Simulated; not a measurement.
# Li2Rh2Sn8, PBE: a self-consistent calculation at fixed positions

Program: an electronic-structure code (development build), plane waves with its own PAW datasets. The cell is strained, with displaced atoms. It was generated, and needn't be a real material.

## Input

Lengths are in Å, energies in eV and positions fractional. Keys for the starting density, mixing and convergence are left out.

```yaml
crystal:
  lattice:
    - [0.00974, 6.557433, 0.009147]
    - [6.632809, 0.00974, 0.063591]
    - [3.266423, 3.275697, -5.599844]
  atoms:
    - { symbol: Li, position: [0.023015, 0.032586, 0.966987] }
    - { symbol: Li, position: [0.52448, 0.543141, 0.979185] }
    - { symbol: Rh, position: [0.218602, 0.257914, 0.483791] }
    - { symbol: Rh, position: [0.754904, 0.715483, 0.512824] }
    - { symbol: Sn, position: [0.74356, 0.527186, 0.23636] }
    - { symbol: Sn, position: [0.482591, 0.05381, 0.246349] }
    - { symbol: Sn, position: [0.007392, 0.190101, 0.258755] }
    - { symbol: Sn, position: [0.210164, 0.730398, 0.26199] }
    - { symbol: Sn, position: [0.796986, 0.294453, 0.73754] }
    - { symbol: Sn, position: [0.960376, 0.786259, 0.729084] }
    - { symbol: Sn, position: [0.489425, 0.003791, 0.698945] }
    - { symbol: Sn, position: [0.318727, 0.48158, 0.709618] }
kpoints:
  mp_grid: { grid: [3, 3, 3], shift: [0.0, 0.0, 0.5] }
magnetization:
  spin_polarized: false
scf:
  occupations: { method: fermi_dirac }
  lower_state_search: "off"
hamiltonian:
  pseudopotentials: { kind: paw }
  xc: pbe
basis:
  ecutwfc: 420
```

## Result

- Free energy: -61411.5979 eV per cell, -5117.6332 eV per atom (its zero depends on the PAW datasets)
- Energy extrapolated to zero smearing: -61411.5361 eV per cell
- Valence electrons: 152
- k-points at the start of the run: 14
- Spin: not polarised

Electrons near each atom are the smooth valence density's integral over a sphere (radii in Å: Li 1.40, Rh 1.40, Sn 1.40). The spheres may overlap, only waves up to 11 Å⁻¹ are summed, and the values aren't ionic charges.

| Atom | Electrons |
|---|---|
| Li 1 | 2.88 |
| Li 2 | 2.96 |
| Rh 3 | 16.32 |
| Rh 4 | 16.40 |
| Sn 5 | 12.28 |
| Sn 6 | 12.33 |
| Sn 7 | 12.33 |
| Sn 8 | 12.34 |
| Sn 9 | 12.38 |
| Sn 10 | 12.35 |
| Sn 11 | 12.24 |
| Sn 12 | 12.27 |

Long-wave Fourier components of the smooth valence density, as its integral over the cell times exp(-iG·r), in electrons:

| h k l | d, Å | Re | Im |
|---|---|---|---|
| 0 1 0 | 5.765 | -2.06 | -2.82 |
| 1 0 0 | 5.675 | 4.04 | 1.50 |
| 0 1 1 | 5.668 | -0.15 | -3.05 |
| 1 0 1 | 5.661 | -8.54 | -0.49 |
| 0 0 1 | 5.635 | -33.9 | -0.46 |
| 1 1 1 | 4.670 | 3.52 | 0.12 |
| 1 -1 0 | 4.656 | 6.82 | -7.54 |
| 1 1 0 | 3.623 | -17.8 | -5.57 |
| 1 -1 1 | 3.610 | -21.5 | 1.63 |
| 1 -1 -1 | 3.569 | -13.1 | -4.67 |
| 1 1 2 | 3.568 | -18.9 | 1.46 |
| 0 2 1 | 3.316 | -1.82 | 2.86 |
| 0 1 -1 | 3.296 | 3.63 | 2.43 |
| 2 0 1 | 3.279 | 2.94 | 2.91 |

This state isn't known to be the ground state.
